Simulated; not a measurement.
# SeCu2MgO12, PBE: a self-consistent calculation at fixed positions

Program: an electronic-structure code (development build), plane waves with its own PAW datasets. The cell is a slab in vacuum. It was generated, and needn't be a real material.

## Input

Lengths are in Å, energies in eV and positions fractional. Keys for the starting density, mixing and convergence are left out.

```yaml
crystal:
  lattice:
    - [5.236741, 0.0, 0.0]
    - [0.07365, -9.519863, 0.0]
    - [0.0, 0.0, 13.933793]
  atoms:
    - { symbol: Se, position: [0.261069, 0.010342, 0.164483] }
    - { symbol: Cu, position: [0.740458, 0.001165, 0.273297] }
    - { symbol: Cu, position: [0.759041, 0.008092, 0.060505] }
    - { symbol: Mg, position: [0.248544, 0.509579, 0.171628] }
    - { symbol: O, position: [0.409733, 0.10667, 0.05856] }
    - { symbol: O, position: [0.420948, 0.111262, 0.263519] }
    - { symbol: O, position: [0.938786, 0.098832, 0.165622] }
    - { symbol: O, position: [0.095704, 0.894046, 0.063425] }
    - { symbol: O, position: [0.087267, 0.903293, 0.263752] }
    - { symbol: O, position: [0.547649, 0.901887, 0.161739] }
    - { symbol: O, position: [0.404846, 0.373175, 0.058923] }
    - { symbol: O, position: [0.393757, 0.385779, 0.264825] }
    - { symbol: O, position: [0.966247, 0.380212, 0.166369] }
    - { symbol: O, position: [0.088813, 0.624928, 0.062311] }
    - { symbol: O, position: [0.112961, 0.622962, 0.261366] }
    - { symbol: O, position: [0.544705, 0.624059, 0.161649] }
kpoints:
  mp_grid: { grid: [4, 2, 1], shift: [0.0, 0.5, 0.0] }
magnetization:
  spin_polarized: false
scf:
  occupations: { method: fermi_dirac }
  lower_state_search: "off"
hamiltonian:
  pseudopotentials: { kind: paw }
  xc: pbe
basis:
  ecutwfc: 420
```

## Result

- Free energy: -27409.3638 eV per cell, -1713.0852 eV per atom (its zero depends on the PAW datasets)
- Energy extrapolated to zero smearing: -27408.8656 eV per cell
- Valence electrons: 136
- k-points at the start of the run: 4
- Spin: not polarised

Electrons near each atom are the smooth valence density's integral over a sphere (radii in Å: Se 1.40, Cu 1.40, Mg 1.40, O 0.95). The spheres may overlap, only waves up to 11 Å⁻¹ are summed, and the values aren't ionic charges.

| Atom | Electrons |
|---|---|
| Se 1 | 16.32 |
| Cu 2 | 18.48 |
| Cu 3 | 18.51 |
| Mg 4 | 10.66 |
| O 5 | 5.44 |
| O 6 | 5.49 |
| O 7 | 5.56 |
| O 8 | 5.39 |
| O 9 | 5.43 |
| O 10 | 5.58 |
| O 11 | 5.12 |
| O 12 | 5.18 |
| O 13 | 5.17 |
| O 14 | 5.14 |
| O 15 | 5.23 |
| O 16 | 5.18 |

Long-wave Fourier components of the smooth valence density, as its integral over the cell times exp(-iG·r), in electrons:

| h k l | d, Å | Re | Im |
|---|---|---|---|
| 0 0 1 | 13.934 | 59.4 | -100 |
| 0 1 0 | 9.520 | 44.6 | -1.61 |
| 0 1 1 | 7.860 | 17.7 | -31.7 |
| 0 1 -1 | 7.860 | 19.4 | 30.0 |
| 0 0 2 | 6.967 | -32.7 | -59.3 |
| 0 1 2 | 5.622 | -6.56 | -13.6 |
| 0 1 -2 | 5.622 | -6.07 | 13.1 |
| 1 0 0 | 5.237 | -1.23 | -6.20 |
| 1 0 1 | 4.902 | -6.72 | -2.92 |
| 1 0 -1 | 4.902 | 7.41 | -5.55 |
| 0 2 0 | 4.760 | 64.0 | -4.96 |
| 0 0 3 | 4.645 | -14.4 | 0.37 |
| 1 1 0 | 4.603 | -0.36 | 39.4 |
| 1 -1 0 | 4.573 | -1.86 | 19.3 |

This state isn't known to be the ground state.
